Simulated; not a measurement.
# NBa2H, PBE: a self-consistent calculation at fixed positions

Program: an electronic-structure code (development build), plane waves with its own PAW datasets. The cell is strained, with displaced atoms. It was generated, and needn't be a real material.

## Input

Lengths are in Å, energies in eV and positions fractional. Keys for the starting density, mixing and convergence are left out.

```yaml
crystal:
  lattice:
    - [4.076041, 0.005173, -0.007173]
    - [-2.033541, 3.515379, -0.002406]
    - [-0.015157, -2.357048, 6.92453]
  atoms:
    - { symbol: "N", position: [0.484337, 0.979858, 0.4906] }
    - { symbol: Ba, position: [0.228382, 0.491684, 0.722495] }
    - { symbol: Ba, position: [0.777256, 0.531, 0.283801] }
    - { symbol: H, position: [0.993696, 0.984283, 0.997364] }
kpoints:
  mp_grid: { grid: [5, 5, 3], shift: [0.5, 0.5, 0.0] }
magnetization:
  spin_polarized: false
scf:
  occupations: { method: fermi_dirac }
  lower_state_search: "off"
hamiltonian:
  pseudopotentials: { kind: paw }
  xc: pbe
basis:
  ecutwfc: 420
```

## Result

- Free energy: -12300.9557 eV per cell, -3075.2389 eV per atom (its zero depends on the PAW datasets)
- Energy extrapolated to zero smearing: -12300.9553 eV per cell
- Valence electrons: 26
- k-points at the start of the run: 38
- Spin: not polarised

Electrons near each atom are the smooth valence density's integral over a sphere (radii in Å: N 1.02, Ba 1.40, H 0.66). The spheres may overlap, only waves up to 11 Å⁻¹ are summed, and the values aren't ionic charges.

| Atom | Electrons |
|---|---|
| N 1 | 4.62 |
| Ba 2 | 7.40 |
| Ba 3 | 7.43 |
| H 4 | 0.60 |

Long-wave Fourier components of the smooth valence density, as its integral over the cell times exp(-iG·r), in electrons:

| h k l | d, Å | Re | Im |
|---|---|---|---|
| 0 0 1 | 6.920 | -6.97 | -0.24 |
| 1 0 0 | 3.478 | -1.76 | -0.38 |
| 1 -1 0 | 3.474 | -3.37 | 0.04 |
| 0 1 -1 | 3.470 | -2.50 | -0.24 |
| 0 0 2 | 3.460 | -3.21 | 0.81 |
| 1 0 -1 | 3.348 | -3.51 | 0.15 |
| 1 -1 1 | 3.335 | -3.29 | -0.19 |
| 0 1 0 | 3.328 | -3.42 | 1.16 |
| 1 -1 -1 | 2.917 | 10.8 | 0.10 |
| 0 1 -2 | 2.917 | 10.7 | -0.10 |
| 1 0 1 | 2.913 | 10.4 | 0.37 |
| 1 0 -2 | 2.696 | -1.19 | 0.08 |
| 1 -1 2 | 2.685 | -0.23 | -0.26 |
| 0 1 1 | 2.680 | -0.71 | -0.62 |

This state isn't known to be the ground state.
